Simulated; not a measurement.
# YNb6Sn6, PBE +U: a self-consistent calculation at fixed positions

Program: an electronic-structure code (development build), plane waves with its own PAW datasets. The cell is a slab in vacuum. It was generated, and needn't be a real material.

## Input

Lengths are in Å, energies in eV and positions fractional. Keys for the starting density, mixing and convergence are left out.

```yaml
crystal:
  lattice:
    - [11.157661, 0.0, 0.0]
    - [-1.9639, 5.557826, 0.0]
    - [0.0, 0.0, 12.613508]
  atoms:
    - { symbol: "Y", position: [0.301092, 0.342248, 0.316982] }
    - { symbol: Nb, position: [0.221463, 0.572248, 0.065413], spin: 1.0 }
    - { symbol: Nb, position: [0.109116, 0.777062, 0.226678], spin: 1.0 }
    - { symbol: Nb, position: [0.227873, 0.085799, 0.063097], spin: 1.0 }
    - { symbol: Nb, position: [0.610452, 0.276185, 0.214373], spin: 1.0 }
    - { symbol: Nb, position: [0.716674, 0.58594, 0.063563], spin: 1.0 }
    - { symbol: Nb, position: [0.600421, 0.790305, 0.231349], spin: 1.0 }
    - { symbol: Sn, position: [0.052243, 0.264669, 0.195139] }
    - { symbol: Sn, position: [0.756847, 0.087967, 0.089104] }
    - { symbol: Sn, position: [0.977561, 0.689873, 0.03098] }
    - { symbol: Sn, position: [0.842446, 0.661715, 0.256847] }
    - { symbol: Sn, position: [0.375519, 0.893809, 0.200445] }
    - { symbol: Sn, position: [0.423383, 0.406745, 0.080355] }
kpoints:
  mp_grid: { grid: [2, 3, 1], shift: [0.0, 0.0, 0.0] }
magnetization:
  spin_polarized: true
scf:
  occupations: { method: cold, width: 0.1014 }
hamiltonian:
  pseudopotentials: { kind: paw }
  xc: pbe
  hubbard:
    projectors: all-electron-ortho-atomic
    sites: [{ species: Nb, l: d, u_eff: 1.16 }]
basis:
  ecutwfc: 420
```

## Result

- Free energy: -67288.0606 eV per cell, -5176.0047 eV per atom (its zero depends on the PAW datasets)
- Energy extrapolated to zero smearing: -67288.0651 eV per cell
- Valence electrons: 173
- k-points at the start of the run: 4
- Spin: collinear
- Total spin moment of the cell: about 2.3 μB

Electrons near each atom are the smooth valence density's integral over a sphere (radii in Å: Y 1.40, Nb 1.40, Sn 1.40). The spheres may overlap, only waves up to 11 Å⁻¹ are summed, and the values aren't ionic charges. The spin moments are the program's own, from other spheres that don't overlap.

| Atom | Electrons | Spin moment, μB |
|---|---|---|
| Y 1 | 8.77 | -0.04 |
| Nb 2 | 11.40 | 0.54 |
| Nb 3 | 11.32 | -0.43 |
| Nb 4 | 11.52 | 0.20 |
| Nb 5 | 11.39 | 0.26 |
| Nb 6 | 11.35 | -0.25 |
| Nb 7 | 11.27 | 0.93 |
| Sn 8 | 12.33 | 0.00 |
| Sn 9 | 12.33 | 0.01 |
| Sn 10 | 12.28 | 0.00 |
| Sn 11 | 12.32 | 0.03 |
| Sn 12 | 12.52 | -0.01 |
| Sn 13 | 12.60 | -0.01 |

Long-wave Fourier components of the smooth valence density, as its integral over the cell times exp(-iG·r), in electrons:

| h k l | d, Å | Re | Im |
|---|---|---|---|
| 0 0 1 | 12.614 | 80.9 | -116 |
| 1 0 0 | 10.520 | 0.78 | -7.92 |
| 1 0 1 | 8.079 | 0.83 | 1.43 |
| 1 0 -1 | 8.079 | 8.21 | -7.51 |
| 0 0 2 | 6.307 | -22.9 | -67.6 |
| 1 -1 0 | 5.772 | 8.25 | -17.0 |
| 0 1 0 | 5.558 | -13.3 | 11.6 |
| 1 0 2 | 5.409 | 6.56 | -0.85 |
| 1 0 -2 | 5.409 | 8.43 | -6.30 |
| 2 0 0 | 5.260 | -17.5 | -7.14 |
| 1 -1 1 | 5.249 | -5.36 | -11.6 |
| 1 -1 -1 | 5.249 | 9.55 | -7.08 |
| 0 1 1 | 5.086 | -0.85 | 8.72 |
| 0 1 -1 | 5.086 | -14.9 | 0.94 |

This state isn't known to be the ground state.
